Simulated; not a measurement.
# Ag2Ga2Se4, BLYP: a self-consistent calculation at fixed positions

Program: an electronic-structure code (development build), plane waves with its own PAW datasets. The cell is strained, with displaced atoms. It was generated, and needn't be a real material.

## Input

Lengths are in Å, energies in eV and positions fractional. Keys for the starting density, mixing and convergence are left out.

```yaml
crystal:
  lattice:
    - [0.141175, 5.911004, 0.012607]
    - [5.943858, 0.141175, -0.057886]
    - [3.095083, 3.014641, -5.067168]
  atoms:
    - { symbol: Ag, position: [0.002377, 0.024037, 0.979021] }
    - { symbol: Ag, position: [0.726011, 0.265644, 0.461342] }
    - { symbol: Ga, position: [0.493437, 0.485486, 0.006194] }
    - { symbol: Ga, position: [0.257954, 0.759541, 0.485428] }
    - { symbol: Se, position: [0.348597, 0.410952, 0.767002] }
    - { symbol: Se, position: [0.591851, 0.174631, 0.2195] }
    - { symbol: Se, position: [0.836898, 0.81398, 0.791978] }
    - { symbol: Se, position: [0.154822, 0.648465, 0.231526] }
kpoints:
  mp_grid: { grid: [4, 4, 4], shift: [0.5, 0.0, 0.0] }
magnetization:
  spin_polarized: false
scf:
  occupations: { method: cold, width: 0.157 }
  lower_state_search: "off"
hamiltonian:
  pseudopotentials: { kind: paw }
  xc: blyp
basis:
  ecutwfc: 420
```

## Result

- Free energy: -44718.3237 eV per cell, -5589.7905 eV per atom (its zero depends on the PAW datasets)
- Energy extrapolated to zero smearing: -44718.3237 eV per cell
- Valence electrons: 128
- k-points at the start of the run: 32
- Spin: not polarised

Electrons near each atom are the smooth valence density's integral over a sphere (radii in Å: Ag 1.40, Ga 1.40, Se 1.40). The spheres may overlap, only waves up to 11 Å⁻¹ are summed, and the values aren't ionic charges.

| Atom | Electrons |
|---|---|
| Ag 1 | 18.22 |
| Ag 2 | 18.10 |
| Ga 3 | 13.01 |
| Ga 4 | 12.23 |
| Se 5 | 15.32 |
| Se 6 | 15.65 |
| Se 7 | 15.25 |
| Se 8 | 15.23 |

Long-wave Fourier components of the smooth valence density, as the integral over the cell of the density times exp(-iG·r), in electrons:

| h k l | d, Å | Re | Im |
|---|---|---|---|
| 0 1 1 | 5.163 | -2.45 | 1.21 |
| 1 0 0 | 5.108 | -2.45 | 1.01 |
| 1 0 1 | 5.085 | 6.34 | 2.50 |
| 0 1 0 | 5.072 | -4.15 | -4.36 |
| 0 0 1 | 5.044 | 9.63 | -3.38 |
| 1 1 1 | 4.291 | 1.25 | -7.96 |
| 1 -1 0 | 4.091 | 0.92 | -5.10 |
| 1 1 2 | 3.286 | 43.8 | -35.8 |
| 1 1 0 | 3.251 | 44.2 | 41.8 |
| 1 -1 -1 | 3.205 | 53.9 | -44.0 |
| 1 -1 1 | 3.150 | 35.6 | 50.6 |
| 0 2 1 | 2.969 | 3.59 | 6.50 |
| 2 0 1 | 2.953 | 0.66 | -0.09 |
| 0 1 2 | 2.952 | 8.71 | -4.12 |

This state isn't known to be the ground state.
